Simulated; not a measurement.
# PtI4, a composed functional: a self-consistent calculation at fixed positions

Program: an electronic-structure code (development build), plane waves with its own PAW datasets. The cell is a known structure type with other elements put in, then strained and with its atoms displaced. It was generated, and needn't be a real material.

## Input

Lengths are in Å, energies in eV and positions fractional. Keys for the starting density, mixing and convergence are left out.

```yaml
crystal:
  lattice:
    - [5.919174, 0.047746, 0.331434]
    - [0.047746, 5.960924, 0.116231]
    - [0.331434, 0.116231, 6.070532]
  atoms:
    - { symbol: Pt, position: [0.002053, 0.004081, 0.995682] }
    - { symbol: I, position: [0.244943, 0.237863, 0.272423] }
    - { symbol: I, position: [0.761007, 0.719209, 0.253726] }
    - { symbol: I, position: [0.2668, 0.763901, 0.724771] }
    - { symbol: I, position: [0.765117, 0.239713, 0.755725] }
kpoints:
  mp_grid: { grid: [3, 3, 3], shift: [0.0, 0.5, 0.0] }
magnetization:
  spin_polarized: false
scf:
  occupations: { method: cold, width: 0.2271 }
  lower_state_search: "off"
hamiltonian:
  pseudopotentials: { kind: paw }
  xc: { exchange: r2scan, correlation: pbesol }
basis:
  ecutwfc: 500
```

## Result

- Free energy: -42700.1126 eV per cell, -8540.0225 eV per atom (its zero depends on the PAW datasets)
- Energy extrapolated to zero smearing: -42700.1139 eV per cell
- Valence electrons: 86
- k-points at the start of the run: 14
- Spin: not polarised

Electrons near each atom are the smooth valence density's integral over a sphere (radii in Å: Pt 1.40, I 1.40). The spheres may overlap, only waves up to 11 Å⁻¹ are summed, and the values aren't ionic charges.

| Atom | Electrons |
|---|---|
| Pt 1 | 16.87 |
| I 2 | 14.98 |
| I 3 | 15.00 |
| I 4 | 15.00 |
| I 5 | 15.04 |

Long-wave Fourier components of the smooth valence density, as its integral over the cell times exp(-iG·r), in electrons:

| h k l | d, Å | Re | Im |
|---|---|---|---|
| 0 0 1 | 6.039 | 11.5 | 0.34 |
| 0 1 0 | 5.957 | 16.1 | -0.64 |
| 1 0 0 | 5.892 | 16.9 | -0.24 |
| 1 0 1 | 4.470 | 14.0 | 2.85 |
| 0 1 1 | 4.323 | 13.5 | 2.49 |
| 1 1 0 | 4.216 | 13.3 | -6.26 |
| 0 1 -1 | 4.164 | 13.1 | -5.07 |
| 1 -1 0 | 4.162 | 13.2 | -1.40 |
| 1 0 -1 | 4.003 | 13.3 | 4.64 |
| 1 1 1 | 3.641 | 12.9 | 46.3 |
| 1 -1 1 | 3.513 | 6.35 | -44.0 |
| 1 -1 -1 | 3.348 | 16.7 | 43.1 |
| 1 1 -1 | 3.298 | 12.3 | -43.1 |
| 0 0 2 | 3.020 | -28.6 | 1.50 |

This state isn't known to be the ground state.
